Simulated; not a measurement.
# Li2SnPd, a composed functional: a self-consistent calculation at fixed positions

Program: an electronic-structure code (development build), plane waves with its own PAW datasets. The cell is a known structure type with other elements put in, then strained and with its atoms displaced. It was generated, and needn't be a real material.

## Input

Lengths are in Å, energies in eV and positions fractional. Keys for the starting density, mixing and convergence are left out.

```yaml
crystal:
  lattice:
    - [-0.005841, 3.235344, 3.218085]
    - [3.263338, -0.004205, 3.216449]
    - [3.262016, 3.232387, -0.002883]
  atoms:
    - { symbol: Li, position: [0.494953, 0.509141, 0.498699], spin: 0.0 }
    - { symbol: Sn, position: [0.016007, 0.991335, 0.00641], spin: 0.0 }
    - { symbol: Pd, position: [0.761574, 0.751864, 0.748316], spin: 1.0 }
    - { symbol: Li, position: [0.257782, 0.253855, 0.240951], spin: 0.0 }
kpoints:
  mp_grid: { grid: [3, 3, 3], shift: [0, 0, 0] }
magnetization:
  spin_polarized: true
scf:
  occupations: { method: fermi_dirac, width: 0.0604 }
hamiltonian:
  pseudopotentials: { kind: paw }
  xc:
    exchange: pbe
    correlation: pbe
    exx: [{ coeff: 0.203, omega: 1.146 }, { coeff: 0.046 }]
basis:
  ecutwfc: 420
```

## Result

The hybrid ran on the mesh above. Its free energy and density were then corrected to a 5×5×5 mesh, by adding the change that a PBE run showed between the two meshes.

- Free energy: -13413.5892 eV per cell, -3353.3973 eV per atom (its zero depends on the PAW datasets)
- Valence electrons: 38
- k-points at the start of the run: 14
- Spin: collinear
- Total spin moment of the cell: about 0.1 μB

Electrons near each atom are the smooth valence density's integral over a sphere (radii in Å: Li 1.40, Sn 1.40, Pd 1.40). The spheres may overlap, only waves up to 11 Å⁻¹ are summed, and the values aren't ionic charges. The spin moments are the program's own, from other spheres that don't overlap.

| Atom | Electrons | Spin moment, μB |
|---|---|---|
| Li 1 | 2.72 | 0.01 |
| Sn 2 | 12.27 | 0.02 |
| Pd 3 | 17.30 | 0.02 |
| Li 4 | 2.75 | 0.01 |

Long-wave Fourier components of the smooth valence density, as the integral over the cell of the density times exp(-iG·r), in electrons:

| h k l | d, Å | Re | Im |
|---|---|---|---|
| 1 0 0 | 3.745 | 8.37 | 10.4 |
| 0 1 0 | 3.743 | 7.61 | 12.1 |
| 0 0 1 | 3.741 | 7.48 | 11.0 |
| 1 1 1 | 3.736 | 6.50 | -12.2 |
| 0 1 1 | 3.266 | -3.71 | -0.02 |
| 1 0 1 | 3.236 | -3.75 | -0.40 |
| 1 1 0 | 3.219 | -3.63 | 0.73 |
| 1 -1 0 | 2.301 | 18.2 | -1.40 |
| 1 1 2 | 2.296 | 18.2 | -1.29 |
| 1 0 -1 | 2.294 | 18.2 | -1.24 |
| 1 2 1 | 2.291 | 18.2 | -1.14 |
| 0 1 -1 | 2.283 | 18.1 | 0.15 |
| 2 1 1 | 2.282 | 17.9 | -2.51 |
| 1 -1 -1 | 1.967 | 3.19 | -6.41 |

This state isn't known to be the ground state. The atoms' spin moments are those before the correction to the finer mesh.
